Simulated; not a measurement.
# Nd2Rh4, PBE: a self-consistent calculation at fixed positions

Program: an electronic-structure code (development build), plane waves with its own PAW datasets. The cell is strained, with displaced atoms. It was generated, and needn't be a real material.

## Input

Lengths are in Å, energies in eV and positions fractional. Keys for the starting density, mixing and convergence are left out.

```yaml
crystal:
  lattice:
    - [-0.095055, 3.802857, 3.836707]
    - [3.72745, -0.031461, 3.773112]
    - [3.706931, 3.718744, -0.010942]
  atoms:
    - { symbol: Nd, position: [0.017355, 0.994524, 0.999397], spin: 3.0 }
    - { symbol: Nd, position: [0.263057, 0.250039, 0.245869], spin: 3.0 }
    - { symbol: Rh, position: [0.637601, 0.633361, 0.615743], spin: 1.0 }
    - { symbol: Rh, position: [0.111943, 0.624206, 0.644057], spin: 1.0 }
    - { symbol: Rh, position: [0.628466, 0.614069, 0.119925], spin: 1.0 }
    - { symbol: Rh, position: [0.639233, 0.127437, 0.628476], spin: 1.0 }
kpoints:
  mp_grid: { grid: [4, 4, 4], shift: [0.0, 0.5, 0.5] }
magnetization:
  spin_polarized: true
scf:
  occupations: { method: fermi_dirac }
hamiltonian:
  pseudopotentials: { kind: paw }
  xc: pbe
basis:
  ecutwfc: 420
```

## Result

- Free energy: -40277.3301 eV per cell, -6712.8883 eV per atom (its zero depends on the PAW datasets)
- Energy extrapolated to zero smearing: -40277.1827 eV per cell
- Valence electrons: 96
- k-points at the start of the run: 32
- Spin: collinear
- Total spin moment of the cell: about 6.1 μB

Electrons near each atom are the smooth valence density's integral over a sphere (radii in Å: Nd 1.40, Rh 1.40). The spheres may overlap, only waves up to 11 Å⁻¹ are summed, and the values aren't ionic charges. The spin moments are the program's own, from other spheres that don't overlap.

| Atom | Electrons | Spin moment, μB |
|---|---|---|
| Nd 1 | 11.69 | 3.17 |
| Nd 2 | 11.68 | 3.17 |
| Rh 3 | 16.40 | -0.17 |
| Rh 4 | 16.38 | -0.15 |
| Rh 5 | 16.40 | -0.16 |
| Rh 6 | 16.38 | -0.15 |

Long-wave Fourier components of the smooth valence density, as the integral over the cell of the density times exp(-iG·r), in electrons:

| h k l | d, Å | Re | Im |
|---|---|---|---|
| 1 0 0 | 4.463 | -7.92 | 11.3 |
| 0 1 0 | 4.364 | -10.0 | 9.64 |
| 0 0 1 | 4.332 | -8.25 | 10.7 |
| 1 1 1 | 4.315 | -9.15 | -10.2 |
| 1 1 0 | 3.810 | -0.84 | 0.08 |
| 1 0 1 | 3.775 | -1.34 | -0.34 |
| 0 1 1 | 3.763 | -2.17 | 0.11 |
| 1 -1 0 | 2.707 | 11.2 | -2.45 |
| 1 0 -1 | 2.703 | 11.3 | -4.68 |
| 2 1 1 | 2.700 | 11.0 | -2.32 |
| 0 1 -1 | 2.664 | 10.9 | -0.26 |
| 1 2 1 | 2.652 | 11.0 | 3.19 |
| 1 1 2 | 2.625 | 10.6 | -4.27 |
| 2 1 0 | 2.320 | 15.5 | 16.1 |

This state isn't known to be the ground state. An open f shell has many self-consistent states, and a run often ends in a higher one.
